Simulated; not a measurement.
# LaPb3, a composed functional: a self-consistent calculation at fixed positions

Program: an electronic-structure code (development build), plane waves with its own PAW datasets. The cell matches entry 5910100 of the Crystallography Open Database, at 0.970 times its volume per atom.

## Input

Lengths are in Å, energies in eV and positions fractional. Keys for the starting density, mixing and convergence are left out.

```yaml
crystal:
  lattice:
    - [4.84405323, 0.0, 0.0]
    - [0.0, 4.84405323, 0.0]
    - [0.0, 0.0, 4.84405323]
  atoms:
    - { symbol: La, position: [0.0, 0.0, 0.0] }
    - { symbol: Pb, position: [0.0, 0.5, 0.5] }
    - { symbol: Pb, position: [0.5, 0.0, 0.5] }
    - { symbol: Pb, position: [0.5, 0.5, 0.0] }
kpoints:
  mp_grid: { grid: [4, 4, 4], shift: [0.0, 0.0, 0.0] }
magnetization:
  spin_polarized: false
scf:
  occupations: { method: fermi_dirac, width: 0.1048 }
  lower_state_search: "off"
hamiltonian:
  pseudopotentials: { kind: paw }
  xc: { exchange: r2scan, correlation: pbe }
basis:
  ecutwfc: 500
```

## Result

- Free energy: -42023.1432 eV per cell, -10505.7858 eV per atom (its zero depends on the PAW datasets)
- Energy extrapolated to zero smearing: -42023.0829 eV per cell
- Valence electrons: 53
- k-points at the start of the run: 10
- Spin: not polarised

Electrons near each atom are the smooth valence density's integral over a sphere (radii in Å: La 1.40, Pb 1.40). The spheres may overlap, only waves up to 11 Å⁻¹ are summed, and the values aren't ionic charges.

| Atom | Electrons |
|---|---|
| La 1 | 8.23 |
| Pb 2 | 12.08 |
| Pb 3 | 12.08 |
| Pb 4 | 12.08 |

Long-wave Fourier components of the smooth valence density, as its integral over the cell times exp(-iG·r), in electrons:

| h k l | d, Å | Re | Im |
|---|---|---|---|
| 0 0 1 | 4.844 | -3.61 | 0.00 |
| 0 1 0 | 4.844 | -3.61 | 0.00 |
| 1 0 0 | 4.844 | -3.61 | 0.00 |
| 0 1 1 | 3.425 | -3.73 | 0.00 |
| 0 1 -1 | 3.425 | -3.73 | 0.00 |
| 1 0 1 | 3.425 | -3.73 | 0.00 |
| 1 0 -1 | 3.425 | -3.73 | 0.00 |
| 1 1 0 | 3.425 | -3.73 | 0.00 |
| 1 -1 0 | 3.425 | -3.73 | 0.00 |
| 1 1 1 | 2.797 | 24.2 | 0.00 |
| 1 1 -1 | 2.797 | 24.2 | 0.00 |
| 1 -1 1 | 2.797 | 24.2 | 0.00 |
| 1 -1 -1 | 2.797 | 24.2 | 0.00 |
| 0 0 2 | 2.422 | 19.8 | 0.00 |

This state isn't known to be the ground state.
